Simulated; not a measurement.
# Cd2In6Cs2, r2SCAN with spin-orbit coupling: a self-consistent calculation at fixed positions

Program: an electronic-structure code (development build), plane waves with its own PAW datasets. The cell is a known structure type with other elements put in, at an estimated volume. It was generated, and needn't be a real material.

## Input

Lengths are in Å, energies in eV and positions fractional. Keys for the starting density, mixing and convergence are left out.

```yaml
crystal:
  lattice:
    - [3.313289, 5.738781, 0.0]
    - [-3.313289, 5.738781, 0.0]
    - [0.0, 0.0, 5.69517]
  atoms:
    - { symbol: Cd, position: [0.0, 0.0, 0.0] }
    - { symbol: Cd, position: [0.0, 0.0, 0.5] }
    - { symbol: In, position: [0.19, 0.62, 0.25] }
    - { symbol: In, position: [0.38, 0.81, 0.75] }
    - { symbol: In, position: [0.19, 0.19, 0.25] }
    - { symbol: In, position: [0.81, 0.38, 0.75] }
    - { symbol: In, position: [0.62, 0.19, 0.25] }
    - { symbol: In, position: [0.81, 0.81, 0.75] }
    - { symbol: Cs, position: [0.6667, 0.6666, 0.25] }
    - { symbol: Cs, position: [0.3334, 0.3333, 0.75] }
kpoints:
  mp_grid: { grid: [3, 3, 3], shift: [0.0, 0.0, 0.0] }
magnetization:
  noncollinear: true
  spin_orbit: true
scf:
  occupations: { method: fermi_dirac }
hamiltonian:
  pseudopotentials: { kind: paw_fr }
  xc: r2scan
basis:
  ecutwfc: 500
```

## Result

- Free energy: -61472.5910 eV per cell, -6147.2591 eV per atom (its zero depends on the PAW datasets)
- Energy extrapolated to zero smearing: -61472.5049 eV per cell
- Valence electrons: 136
- k-points at the start of the run: 8
- Spin: spinor wavefunctions, with every site's spin moment under 0.01 μB

Electrons near each atom are the smooth valence density's integral over a sphere (radii in Å: Cd 1.40, In 1.40, Cs 1.40). The spheres may overlap, only waves up to 11 Å⁻¹ are summed, and the values aren't ionic charges.

| Atom | Electrons |
|---|---|
| Cd 1 | 19.35 |
| Cd 2 | 19.35 |
| In 3 | 11.71 |
| In 4 | 11.71 |
| In 5 | 11.72 |
| In 6 | 11.71 |
| In 7 | 11.71 |
| In 8 | 11.72 |
| Cs 9 | 6.88 |
| Cs 10 | 6.88 |

Long-wave Fourier components of the smooth valence density, as its integral over the cell times exp(-iG·r), in electrons:

| h k l | d, Å | Re | Im |
|---|---|---|---|
| 0 1 0 | 5.739 | 29.0 | 0.00 |
| 1 0 0 | 5.739 | 29.0 | 0.00 |
| 1 1 0 | 5.739 | 29.0 | 0.00 |
| 0 1 1 | 4.042 | -13.9 | 0.00 |
| 0 1 -1 | 4.042 | 13.9 | 0.00 |
| 1 0 1 | 4.042 | -13.9 | 0.00 |
| 1 0 -1 | 4.042 | 13.9 | 0.00 |
| 1 1 1 | 4.042 | 13.9 | 0.00 |
| 1 1 -1 | 4.042 | -13.9 | 0.00 |
| 1 -1 0 | 3.313 | 22.4 | 0.00 |
| 1 2 0 | 3.313 | 22.4 | 0.00 |
| 2 1 0 | 3.313 | 22.4 | 0.00 |
| 0 2 0 | 2.869 | 3.27 | 0.00 |
| 2 0 0 | 2.869 | 3.27 | 0.00 |

This state isn't known to be the ground state.
